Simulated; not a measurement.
# Pt5Sr, a composed functional: a self-consistent calculation at fixed positions

Program: an electronic-structure code (development build), plane waves with its own PAW datasets. The cell is strained, with displaced atoms. It was generated, and needn't be a real material.

## Input

Lengths are in Å, energies in eV and positions fractional. Keys for the starting density, mixing and convergence are left out.

```yaml
crystal:
  lattice:
    - [5.586672, 0.00071, -2.8e-05]
    - [-2.792721, 4.837981, -0.000354]
    - [-2.3e-05, -0.000343, 4.516794]
  atoms:
    - { symbol: Pt, position: [0.504055, 0.019078, 0.43351] }
    - { symbol: Pt, position: [0.490041, 0.52576, 0.469694] }
    - { symbol: Pt, position: [0.00386, 0.491983, 0.482987] }
    - { symbol: Pt, position: [0.368735, 0.670133, 0.962696] }
    - { symbol: Pt, position: [0.62338, 0.299194, 0.005976] }
    - { symbol: Sr, position: [0.996264, 0.940725, 0.020478] }
kpoints:
  mp_grid: { grid: [4, 4, 4], shift: [0.0, 0.0, 0.5] }
magnetization:
  spin_polarized: false
scf:
  occupations: { method: fermi_dirac }
  lower_state_search: "off"
hamiltonian:
  pseudopotentials: { kind: paw }
  xc: { exchange: rpw86, correlation: lda }
basis:
  ecutwfc: 420
```

## Result

- Free energy: -67090.4543 eV per cell, -11181.7424 eV per atom (its zero depends on the PAW datasets)
- Energy extrapolated to zero smearing: -67090.3658 eV per cell
- Valence electrons: 100
- k-points at the start of the run: 32
- Spin: not polarised

Electrons near each atom are the smooth valence density's integral over a sphere (radii in Å: Pt 1.40, Sr 1.40). The spheres may overlap, only waves up to 11 Å⁻¹ are summed, and the values aren't ionic charges.

| Atom | Electrons |
|---|---|
| Pt 1 | 17.12 |
| Pt 2 | 17.07 |
| Pt 3 | 16.93 |
| Pt 4 | 17.05 |
| Pt 5 | 17.09 |
| Sr 6 | 8.08 |

Long-wave Fourier components of the smooth valence density, as its integral over the cell times exp(-iG·r), in electrons:

| h k l | d, Å | Re | Im |
|---|---|---|---|
| 1 0 0 | 4.839 | -28.0 | -1.24 |
| 0 1 0 | 4.838 | -19.6 | 1.34 |
| 1 -1 0 | 4.838 | -19.6 | 1.35 |
| 0 0 1 | 4.517 | -6.32 | -8.09 |
| 1 0 -1 | 3.302 | -2.87 | -2.86 |
| 0 1 -1 | 3.302 | 10.9 | 3.81 |
| 1 0 1 | 3.302 | 1.72 | 4.20 |
| 1 -1 1 | 3.302 | 3.86 | -1.30 |
| 0 1 1 | 3.301 | 5.19 | -2.40 |
| 1 -1 -1 | 3.301 | 10.1 | -6.37 |
| 1 1 0 | 2.794 | 12.3 | 4.12 |
| 2 -1 0 | 2.793 | 12.8 | -3.41 |
| 1 -2 0 | 2.793 | 13.8 | -13.4 |
| 2 0 0 | 2.419 | 28.3 | 0.34 |

This state isn't known to be the ground state.
